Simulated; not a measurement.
# Cu2Sc2O4, r2SCAN: a self-consistent calculation at fixed positions

Program: an electronic-structure code (development build), plane waves with its own PAW datasets. The cell matches entry 4000158 of the Crystallography Open Database, at 0.978 times its volume per atom.

## Input

Lengths are in Å, energies in eV and positions fractional. Keys for the starting density, mixing and convergence are left out.

```yaml
crystal:
  lattice:
    - [3.19292182, 0.0, 0.0]
    - [-1.59651055, 2.76523986, 0.0]
    - [0.0, 0.0, 11.32543129]
  atoms:
    - { symbol: Cu, position: [0.3333, 0.6667, 0.25] }
    - { symbol: Cu, position: [0.6666, 0.3333, 0.75] }
    - { symbol: Sc, position: [0.0, 0.0, 0.0] }
    - { symbol: Sc, position: [0.0, 0.0, 0.5] }
    - { symbol: O, position: [0.3333, 0.6667, 0.08943] }
    - { symbol: O, position: [0.6666, 0.3333, 0.58943] }
    - { symbol: O, position: [0.3333, 0.6667, 0.41057] }
    - { symbol: O, position: [0.6667, 0.3334, 0.91057] }
kpoints:
  mp_grid: { grid: [6, 6, 2], shift: [0.0, 0.0, 0.5] }
magnetization:
  spin_polarized: false
scf:
  occupations: { method: fermi_dirac }
hamiltonian:
  pseudopotentials: { kind: paw }
  xc: r2scan
basis:
  ecutwfc: 500
```

## Result

- Free energy: -19828.3493 eV per cell, -2478.5437 eV per atom (its zero depends on the PAW datasets)
- Energy extrapolated to zero smearing: -19828.3493 eV per cell
- Valence electrons: 84
- k-points at the start of the run: 36
- Spin: not polarised

Electrons near each atom are the smooth valence density's integral over a sphere (radii in Å: Cu 1.40, Sc 1.40, O 0.95). The spheres may overlap, only waves up to 11 Å⁻¹ are summed, and the values aren't ionic charges.

| Atom | Electrons |
|---|---|
| Cu 1 | 19.09 |
| Cu 2 | 19.09 |
| Sc 3 | 10.02 |
| Sc 4 | 10.02 |
| O 5 | 5.83 |
| O 6 | 5.83 |
| O 7 | 5.83 |
| O 8 | 5.83 |

Long-wave Fourier components of the smooth valence density, as its integral over the cell times exp(-iG·r), in electrons:

| h k l | d, Å | Re | Im |
|---|---|---|---|
| 0 0 2 | 5.663 | -7.13 | 0.00 |
| 0 0 4 | 2.831 | 29.6 | 0.00 |
| 0 1 0 | 2.765 | -10.9 | 0.00 |
| 1 -1 0 | 2.765 | -10.9 | -0.01 |
| 1 0 0 | 2.765 | -10.9 | -0.01 |
| 0 1 1 | 2.686 | 31.6 | 0.00 |
| 0 1 -1 | 2.686 | -31.6 | 0.00 |
| 1 -1 1 | 2.686 | 31.6 | 0.01 |
| 1 -1 -1 | 2.686 | -31.6 | -0.01 |
| 1 0 1 | 2.686 | -31.6 | -0.01 |
| 1 0 -1 | 2.686 | 31.6 | 0.01 |
| 0 1 2 | 2.485 | 20.4 | 0.00 |
| 0 1 -2 | 2.485 | 20.4 | 0.00 |
| 1 -1 2 | 2.485 | 20.4 | 0.00 |

This state isn't known to be the ground state.
